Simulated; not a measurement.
# KMgBr3, r2SCAN: a self-consistent calculation at fixed positions

Program: an electronic-structure code (development build), plane waves with its own PAW datasets. The cell is a known structure type with other elements put in, at an estimated volume, with no exact symmetry. It was generated, and needn't be a real material.

## Input

Lengths are in Å, energies in eV and positions fractional. Keys for the starting density, mixing and convergence are left out.

```yaml
crystal:
  lattice:
    - [4.89649054, 0.02300429, -0.0016937]
    - [0.02300429, 4.83112246, 0.0183885]
    - [-0.0016937, 0.0183885, 4.83187141]
  atoms:
    - { symbol: K, position: [0.508485, 0.523451, 0.494242] }
    - { symbol: Mg, position: [0.008572, 0.004609, 0.981059] }
    - { symbol: Br, position: [0.492865, 0.988093, 0.99269] }
    - { symbol: Br, position: [0.981993, 0.503602, 0.993021] }
    - { symbol: Br, position: [0.995775, 0.99699, 0.483404] }
kpoints:
  mp_grid: { grid: [4, 4, 4], shift: [0.5, 0.0, 0.5] }
magnetization:
  spin_polarized: false
scf:
  occupations: { method: fermi_dirac }
  lower_state_search: "off"
hamiltonian:
  pseudopotentials: { kind: paw }
  xc: r2scan
basis:
  ecutwfc: 500
```

## Result

- Free energy: -11855.1320 eV per cell, -2371.0264 eV per atom (its zero depends on the PAW datasets)
- Energy extrapolated to zero smearing: -11855.1320 eV per cell
- Valence electrons: 40
- k-points at the start of the run: 32
- Spin: not polarised

Electrons near each atom are the smooth valence density's integral over a sphere (radii in Å: K 1.40, Mg 1.40, Br 1.40). The spheres may overlap, only waves up to 11 Å⁻¹ are summed, and the values aren't ionic charges.

| Atom | Electrons |
|---|---|
| K 1 | 7.83 |
| Mg 2 | 9.52 |
| Br 3 | 6.31 |
| Br 4 | 6.32 |
| Br 5 | 6.32 |

Long-wave Fourier components of the smooth valence density, as its integral over the cell times exp(-iG·r), in electrons:

| h k l | d, Å | Re | Im |
|---|---|---|---|
| 1 0 0 | 4.896 | 6.55 | 0.39 |
| 0 0 1 | 4.832 | 6.51 | 0.68 |
| 0 1 0 | 4.831 | 6.61 | 1.36 |
| 1 1 0 | 3.455 | 9.31 | -2.38 |
| 1 0 -1 | 3.441 | 9.28 | -1.28 |
| 1 0 1 | 3.438 | 9.39 | 0.13 |
| 0 1 1 | 3.429 | 9.33 | -0.05 |
| 1 -1 0 | 3.423 | 9.40 | -0.03 |
| 0 1 -1 | 3.403 | 9.23 | -1.48 |
| 1 1 1 | 2.817 | -5.46 | -0.15 |
| 1 1 -1 | 2.804 | -5.51 | -0.44 |
| 1 -1 -1 | 2.801 | -5.54 | -1.07 |
| 1 -1 1 | 2.785 | -5.33 | -0.75 |
| 2 0 0 | 2.448 | 15.8 | -0.46 |

This state isn't known to be the ground state.
